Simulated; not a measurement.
# Zn3NAs3, a composed functional: a self-consistent calculation at fixed positions

Program: an electronic-structure code (development build), plane waves with its own PAW datasets. The cell is a known structure type with other elements put in, at an estimated volume. It was generated, and needn't be a real material.

## Input

Lengths are in Å, energies in eV and positions fractional. Keys for the starting density, mixing and convergence are left out.

```yaml
crystal:
  lattice:
    - [4.563894, 0.0, 0.0]
    - [0.0, 4.563894, 0.0]
    - [0.0, 0.0, 4.563894]
  atoms:
    - { symbol: Zn, position: [0.0, 0.5, 0.5] }
    - { symbol: Zn, position: [0.5, 0.0, 0.5] }
    - { symbol: Zn, position: [0.5, 0.5, 0.0] }
    - { symbol: "N", position: [0.5, 0.5, 0.5] }
    - { symbol: As, position: [0.5, 0.0, 0.0] }
    - { symbol: As, position: [0.0, 0.5, 0.0] }
    - { symbol: As, position: [0.0, 0.0, 0.5] }
kpoints:
  mp_grid: { grid: [4, 4, 4], shift: [0.0, 0.0, 0.0] }
magnetization:
  spin_polarized: false
scf:
  occupations: { method: fermi_dirac, width: 0.0169 }
  lower_state_search: "off"
hamiltonian:
  pseudopotentials: { kind: paw }
  xc: { exchange: slater, correlation: none }
basis:
  ecutwfc: 420
```

## Result

- Free energy: -23953.9560 eV per cell, -3421.9937 eV per atom (its zero depends on the PAW datasets)
- Energy extrapolated to zero smearing: -23953.9541 eV per cell
- Valence electrons: 86
- k-points at the start of the run: 10
- Spin: not polarised

Electrons near each atom are the smooth valence density's integral over a sphere (radii in Å: Zn 1.40, N 1.02, As 1.40). The spheres may overlap, only waves up to 11 Å⁻¹ are summed, and the values aren't ionic charges.

| Atom | Electrons |
|---|---|
| Zn 1 | 12.04 |
| Zn 2 | 12.04 |
| Zn 3 | 12.04 |
| N 4 | 4.60 |
| As 5 | 14.33 |
| As 6 | 14.33 |
| As 7 | 14.33 |

Long-wave Fourier components of the smooth valence density, as its integral over the cell times exp(-iG·r), in electrons:

| h k l | d, Å | Re | Im |
|---|---|---|---|
| 0 0 1 | 4.564 | -1.98 | 0.00 |
| 0 1 0 | 4.564 | -1.98 | 0.00 |
| 1 0 0 | 4.564 | -1.98 | 0.00 |
| 0 1 1 | 3.227 | -15.7 | 0.00 |
| 0 1 -1 | 3.227 | -15.7 | 0.00 |
| 1 0 1 | 3.227 | -15.7 | 0.00 |
| 1 0 -1 | 3.227 | -15.7 | 0.00 |
| 1 1 0 | 3.227 | -15.7 | 0.00 |
| 1 -1 0 | 3.227 | -15.7 | 0.00 |
| 1 1 1 | 2.635 | -7.08 | 0.00 |
| 1 1 -1 | 2.635 | -7.08 | 0.00 |
| 1 -1 1 | 2.635 | -7.08 | 0.00 |
| 1 -1 -1 | 2.635 | -7.08 | 0.00 |
| 0 0 2 | 2.282 | 47.8 | 0.00 |

This state isn't known to be the ground state.
